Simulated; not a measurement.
# Pd3S4Rb2, PBE: a self-consistent calculation at fixed positions

Program: an electronic-structure code (development build), plane waves with its own PAW datasets. The cell is a known structure type with other elements put in, at an estimated volume. It was generated, and needn't be a real material.

## Input

Lengths are in Å, energies in eV and positions fractional. Keys for the starting density, mixing and convergence are left out.

```yaml
crystal:
  lattice:
    - [-5.46334, 0.0, 3.214617]
    - [5.46334, 0.0, 3.214617]
    - [0.0, 6.841751, 3.214617]
  atoms:
    - { symbol: Pd, position: [0.0, 0.0, 0.0] }
    - { symbol: S, position: [0.719, 0.049, 0.232] }
    - { symbol: S, position: [0.281, 0.951, 0.768] }
    - { symbol: S, position: [0.951, 0.281, 0.768] }
    - { symbol: S, position: [0.049, 0.719, 0.232] }
    - { symbol: Pd, position: [0.0, 0.5, 0.0] }
    - { symbol: Pd, position: [0.5, 0.0, 0.0] }
    - { symbol: Rb, position: [0.658, 0.658, 0.684] }
    - { symbol: Rb, position: [0.342, 0.342, 0.316] }
kpoints:
  mp_grid: { grid: [4, 4, 3], shift: [0.0, 0.0, 0.0] }
magnetization:
  spin_polarized: false
scf:
  occupations: { method: fermi_dirac, width: 0.0392 }
  lower_state_search: "off"
hamiltonian:
  pseudopotentials: { kind: paw }
  xc: pbe
basis:
  ecutwfc: 420
```

## Result

- Free energy: -31068.0196 eV per cell, -3452.0022 eV per atom (its zero depends on the PAW datasets)
- Energy extrapolated to zero smearing: -31068.0196 eV per cell
- Valence electrons: 96
- k-points at the start of the run: 17
- Spin: not polarised

Electrons near each atom are the smooth valence density's integral over a sphere (radii in Å: Pd 1.40, S 1.32, Rb 1.40). The spheres may overlap, only waves up to 11 Å⁻¹ are summed, and the values aren't ionic charges.

| Atom | Electrons |
|---|---|
| Pd 1 | 17.39 |
| S 2 | 5.30 |
| S 3 | 5.30 |
| S 4 | 5.30 |
| S 5 | 5.30 |
| Pd 6 | 17.30 |
| Pd 7 | 17.30 |
| Rb 8 | 7.44 |
| Rb 9 | 7.44 |

Long-wave Fourier components of the smooth valence density, as the integral over the cell of the density times exp(-iG·r), in electrons:

| h k l | d, Å | Re | Im |
|---|---|---|---|
| 0 0 1 | 6.842 | 45.6 | 0.00 |
| 1 -1 0 | 5.463 | -11.3 | 0.00 |
| 0 1 0 | 5.136 | 15.1 | 0.00 |
| 0 1 1 | 5.136 | 15.1 | 0.00 |
| 1 0 0 | 5.136 | 15.1 | 0.00 |
| 1 0 1 | 5.136 | 15.1 | 0.00 |
| 1 -1 1 | 4.269 | -19.7 | 0.00 |
| 1 -1 -1 | 4.269 | -19.7 | 0.00 |
| 0 1 2 | 3.522 | 18.8 | 0.00 |
| 0 1 -1 | 3.522 | 18.8 | 0.00 |
| 1 0 2 | 3.522 | 18.8 | 0.00 |
| 1 0 -1 | 3.522 | 18.8 | 0.00 |
| 0 0 2 | 3.421 | 19.3 | 0.00 |
| 1 1 1 | 3.215 | 8.33 | 0.00 |

This state isn't known to be the ground state.
